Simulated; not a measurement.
# Au2Tm2Sn2, a composed functional: a self-consistent calculation at fixed positions

Program: an electronic-structure code (development build), plane waves with its own PAW datasets. The cell is strained, with displaced atoms. It was generated, and needn't be a real material.

## Input

Lengths are in Å, energies in eV and positions fractional. Keys for the starting density, mixing and convergence are left out.

```yaml
crystal:
  lattice:
    - [-3.320348, 6.61124, 3.350154]
    - [3.294737, 0.02903, 3.266483]
    - [3.323199, 3.306762, 0.000567]
  atoms:
    - { symbol: Au, position: [0.129623, 0.390221, 0.227238] }
    - { symbol: Au, position: [0.62329, 0.860484, 0.237532] }
    - { symbol: Tm, position: [0.246788, 0.729176, 0.508613] }
    - { symbol: Tm, position: [0.764347, 0.290203, 0.467705] }
    - { symbol: Sn, position: [0.995393, 0.011553, 0.003566] }
    - { symbol: Sn, position: [0.487568, 0.526415, 0.999544] }
kpoints:
  mp_grid: { grid: [3, 5, 5], shift: [0.0, 0.0, 0.5] }
magnetization:
  spin_polarized: false
scf:
  occupations: { method: fermi_dirac }
  lower_state_search: "off"
hamiltonian:
  pseudopotentials: { kind: paw }
  xc: { exchange: { slater: 0.64, rpw86: 0.36 }, correlation: pbe }
basis:
  ecutwfc: 420
```

## Result

- Free energy: -63179.0723 eV per cell, -10529.8454 eV per atom (its zero depends on the PAW datasets)
- Energy extrapolated to zero smearing: -63178.6433 eV per cell
- Valence electrons: 112
- k-points at the start of the run: 38
- Spin: not polarised

Electrons near each atom are the smooth valence density's integral over a sphere (radii in Å: Au 1.40, Tm 1.40, Sn 1.40). The spheres may overlap, only waves up to 11 Å⁻¹ are summed, and the values aren't ionic charges.

| Atom | Electrons |
|---|---|
| Au 1 | 18.04 |
| Au 2 | 18.01 |
| Tm 3 | 20.97 |
| Tm 4 | 20.95 |
| Sn 5 | 12.33 |
| Sn 6 | 12.30 |

Long-wave Fourier components of the smooth valence density, as its integral over the cell times exp(-iG·r), in electrons:

| h k l | d, Å | Re | Im |
|---|---|---|---|
| 1 0 0 | 7.674 | 1.89 | -1.20 |
| 0 1 1 | 3.990 | 3.49 | 2.08 |
| 1 0 1 | 3.975 | 2.98 | -0.87 |
| 0 1 0 | 3.939 | -8.62 | 3.24 |
| 2 0 0 | 3.837 | -16.3 | -23.4 |
| 1 1 1 | 3.817 | -18.6 | 26.9 |
| 0 0 1 | 3.816 | -12.5 | -30.5 |
| 1 -1 0 | 3.773 | -15.7 | 30.0 |
| 1 -1 -1 | 3.315 | 25.4 | 4.57 |
| 2 0 1 | 3.299 | 25.5 | -0.47 |
| 1 1 0 | 3.287 | 24.4 | -3.94 |
| 1 0 -1 | 3.043 | -4.99 | -0.54 |
| 2 1 1 | 3.038 | -3.64 | -1.47 |
| 2 -1 0 | 3.015 | 2.05 | -0.58 |

This state isn't known to be the ground state.
